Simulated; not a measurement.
# WSnP2O8, LDA: a self-consistent calculation at fixed positions

Program: an electronic-structure code (development build), plane waves with its own PAW datasets. The cell is a known structure type with other elements put in, then strained and with its atoms displaced. It was generated, and needn't be a real material.

## Input

Lengths are in Å, energies in eV and positions fractional. Keys for the starting density, mixing and convergence are left out.

```yaml
crystal:
  lattice:
    - [4.105917, 2.553553, -0.01891]
    - [3.985783, -2.365436, -0.110931]
    - [0.742758, -0.123662, -7.676813]
  atoms:
    - { symbol: W, position: [0.982171, 0.01095, 0.998154] }
    - { symbol: Sn, position: [0.003222, 0.007318, 0.491589] }
    - { symbol: P, position: [0.611907, 0.636223, 0.706577] }
    - { symbol: P, position: [0.373849, 0.368775, 0.285103] }
    - { symbol: O, position: [0.746535, 0.314021, 0.686056] }
    - { symbol: O, position: [0.735047, 0.247268, 0.302102] }
    - { symbol: O, position: [0.259569, 0.727402, 0.312521] }
    - { symbol: O, position: [0.300375, 0.74276, 0.690677] }
    - { symbol: O, position: [0.755143, 0.77378, 0.56626] }
    - { symbol: O, position: [0.252304, 0.225209, 0.439995] }
    - { symbol: O, position: [0.702313, 0.702833, 0.887018] }
    - { symbol: O, position: [0.307205, 0.311404, 0.117661] }
kpoints:
  mp_grid: { grid: [4, 5, 3], shift: [0.0, 0.5, 0.5] }
magnetization:
  spin_polarized: false
scf:
  occupations: { method: fermi_dirac }
  lower_state_search: "off"
hamiltonian:
  pseudopotentials: { kind: paw }
  xc: lda
basis:
  ecutwfc: 420
```

## Result

- Free energy: -21894.6674 eV per cell, -1824.5556 eV per atom (its zero depends on the PAW datasets)
- Energy extrapolated to zero smearing: -21894.4737 eV per cell
- Valence electrons: 86
- k-points at the start of the run: 31
- Spin: not polarised

Electrons near each atom are the smooth valence density's integral over a sphere (radii in Å: W 1.40, Sn 1.40, P 1.39, O 0.95). The spheres may overlap, only waves up to 11 Å⁻¹ are summed, and the values aren't ionic charges.

| Atom | Electrons |
|---|---|
| W 1 | 11.67 |
| Sn 2 | 13.26 |
| P 3 | 12.05 |
| P 4 | 10.36 |
| O 5 | 6.14 |
| O 6 | 5.92 |
| O 7 | 5.96 |
| O 8 | 6.13 |
| O 9 | 6.03 |
| O 10 | 6.02 |
| O 11 | 5.71 |
| O 12 | 5.90 |

Long-wave Fourier components of the smooth valence density, as its integral over the cell times exp(-iG·r), in electrons:

| h k l | d, Å | Re | Im |
|---|---|---|---|
| 0 0 1 | 7.660 | -12.4 | -0.55 |
| 1 0 0 | 4.290 | 9.93 | 1.13 |
| 0 1 0 | 4.098 | 11.1 | -0.47 |
| 1 1 0 | 4.017 | 20.5 | -1.76 |
| 0 0 2 | 3.830 | 7.91 | 0.20 |
| 1 0 1 | 3.788 | -14.7 | 0.41 |
| 0 1 1 | 3.756 | -16.5 | -1.82 |
| 1 1 1 | 3.736 | 7.45 | 1.03 |
| 1 0 -1 | 3.700 | 11.7 | 2.47 |
| 0 1 -1 | 3.486 | 10.6 | 1.13 |
| 1 1 -1 | 3.402 | -15.0 | 3.22 |
| 1 1 2 | 2.944 | -1.95 | 1.83 |
| 0 1 2 | 2.932 | 17.8 | 1.68 |
| 1 0 2 | 2.897 | 17.7 | 2.29 |

This state isn't known to be the ground state.
